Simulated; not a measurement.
# Pb2Se2Te2, BLYP: a self-consistent calculation at fixed positions

Program: an electronic-structure code (development build), plane waves with its own PAW datasets. The cell is a known structure type with other elements put in, at an estimated volume. It was generated, and needn't be a real material.

## Input

Lengths are in Å, energies in eV and positions fractional. Keys for the starting density, mixing and convergence are left out.

```yaml
crystal:
  lattice:
    - [4.803128, 0.0, 0.0]
    - [0.0, 4.803128, 0.0]
    - [0.0, 0.0, 7.796859]
  atoms:
    - { symbol: Pb, position: [0.75, 0.25, 0.5] }
    - { symbol: Pb, position: [0.25, 0.75, 0.5] }
    - { symbol: Se, position: [0.25, 0.25, 0.166] }
    - { symbol: Se, position: [0.75, 0.75, 0.834] }
    - { symbol: Te, position: [0.25, 0.25, 0.723] }
    - { symbol: Te, position: [0.75, 0.75, 0.277] }
kpoints:
  mp_grid: { grid: [4, 4, 3], shift: [0.0, 0.0, 0.5] }
magnetization:
  spin_polarized: false
scf:
  occupations: { method: fermi_dirac, width: 0.0199 }
  lower_state_search: "off"
hamiltonian:
  pseudopotentials: { kind: paw }
  xc: blyp
basis:
  ecutwfc: 420
```

## Result

- Free energy: -48821.3917 eV per cell, -8136.8986 eV per atom (its zero depends on the PAW datasets)
- Energy extrapolated to zero smearing: -48821.3881 eV per cell
- Valence electrons: 92
- k-points at the start of the run: 12
- Spin: not polarised

Electrons near each atom are the smooth valence density's integral over a sphere (radii in Å: Pb 1.40, Se 1.40, Te 1.40). The spheres may overlap, only waves up to 11 Å⁻¹ are summed, and the values aren't ionic charges.

| Atom | Electrons |
|---|---|
| Pb 1 | 12.06 |
| Pb 2 | 12.06 |
| Se 3 | 14.74 |
| Se 4 | 14.74 |
| Te 5 | 14.04 |
| Te 6 | 14.04 |

Long-wave Fourier components of the smooth valence density, as its integral over the cell times exp(-iG·r), in electrons:

| h k l | d, Å | Re | Im |
|---|---|---|---|
| 0 0 1 | 7.797 | -14.6 | 0.00 |
| 0 1 1 | 4.089 | 0.72 | 0.00 |
| 0 1 -1 | 4.089 | -0.72 | 0.00 |
| 1 0 1 | 4.089 | 0.72 | 0.00 |
| 1 0 -1 | 4.089 | -0.72 | 0.00 |
| 0 0 2 | 3.898 | -15.0 | 0.00 |
| 1 1 0 | 3.396 | -27.4 | 0.00 |
| 1 -1 0 | 3.396 | 27.4 | 0.00 |
| 1 1 1 | 3.114 | -23.3 | 0.00 |
| 1 1 -1 | 3.114 | -23.3 | 0.00 |
| 1 -1 1 | 3.114 | 23.3 | 0.00 |
| 1 -1 -1 | 3.114 | 23.3 | 0.00 |
| 0 1 2 | 3.027 | -25.4 | 0.00 |
| 0 1 -2 | 3.027 | 25.4 | 0.00 |

This state isn't known to be the ground state.
